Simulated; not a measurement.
# OsMnO2, a composed functional: a self-consistent calculation at fixed positions

Program: an electronic-structure code (development build), plane waves with its own PAW datasets. The cell is a known structure type with other elements put in, at an estimated volume. It was generated, and needn't be a real material.

## Input

Lengths are in Å, energies in eV and positions fractional. Keys for the starting density, mixing and convergence are left out.

```yaml
crystal:
  lattice:
    - [3.624494, 0.0, 0.0]
    - [0.0, 3.624494, 0.0]
    - [0.0, 0.0, 3.155652]
  atoms:
    - { symbol: Os, position: [0.5, 0.5, 0.5] }
    - { symbol: Mn, position: [0.0, 0.0, 0.0] }
    - { symbol: O, position: [0.5, 0.0, 0.0] }
    - { symbol: O, position: [0.0, 0.5, 0.0] }
kpoints:
  mp_grid: { grid: [5, 5, 6], shift: [0.0, 0.0, 0.0] }
magnetization:
  spin_polarized: false
scf:
  occupations: { method: tetrahedron }
  lower_state_search: "off"
hamiltonian:
  pseudopotentials: { kind: paw }
  xc: { exchange: { slater: 0.63, rpw86: 0.37 }, correlation: lda }
basis:
  ecutwfc: 420
```

## Result

- Free energy: -16282.2127 eV per cell, -4070.5532 eV per atom (its zero depends on the PAW datasets)
- Valence electrons: 43
- k-points at the start of the run: 24
- Spin: not polarised

Electrons near each atom are the smooth valence density's integral over a sphere (radii in Å: Os 1.40, Mn 1.40, O 0.95). The spheres may overlap, only waves up to 11 Å⁻¹ are summed, and the values aren't ionic charges.

| Atom | Electrons |
|---|---|
| Os 1 | 14.52 |
| Mn 2 | 16.24 |
| O 3 | 5.75 |
| O 4 | 5.75 |

Long-wave Fourier components of the smooth valence density, as its integral over the cell times exp(-iG·r), in electrons:

| h k l | d, Å | Re | Im |
|---|---|---|---|
| 0 1 0 | 3.624 | 0.84 | 0.00 |
| 1 0 0 | 3.624 | 0.84 | 0.00 |
| 0 0 1 | 3.156 | 10.1 | 0.00 |
| 1 1 0 | 2.563 | 9.18 | 0.00 |
| 1 -1 0 | 2.563 | 9.18 | 0.00 |
| 0 1 1 | 2.380 | 15.6 | 0.00 |
| 0 1 -1 | 2.380 | 15.6 | 0.00 |
| 1 0 1 | 2.380 | 15.6 | 0.00 |
| 1 0 -1 | 2.380 | 15.6 | 0.00 |
| 1 1 1 | 1.989 | -3.59 | 0.00 |
| 1 1 -1 | 1.989 | -3.59 | 0.00 |
| 1 -1 1 | 1.989 | -3.59 | 0.00 |
| 1 -1 -1 | 1.989 | -3.59 | 0.00 |
| 0 2 0 | 1.812 | 16.2 | 0.00 |

This state isn't known to be the ground state.
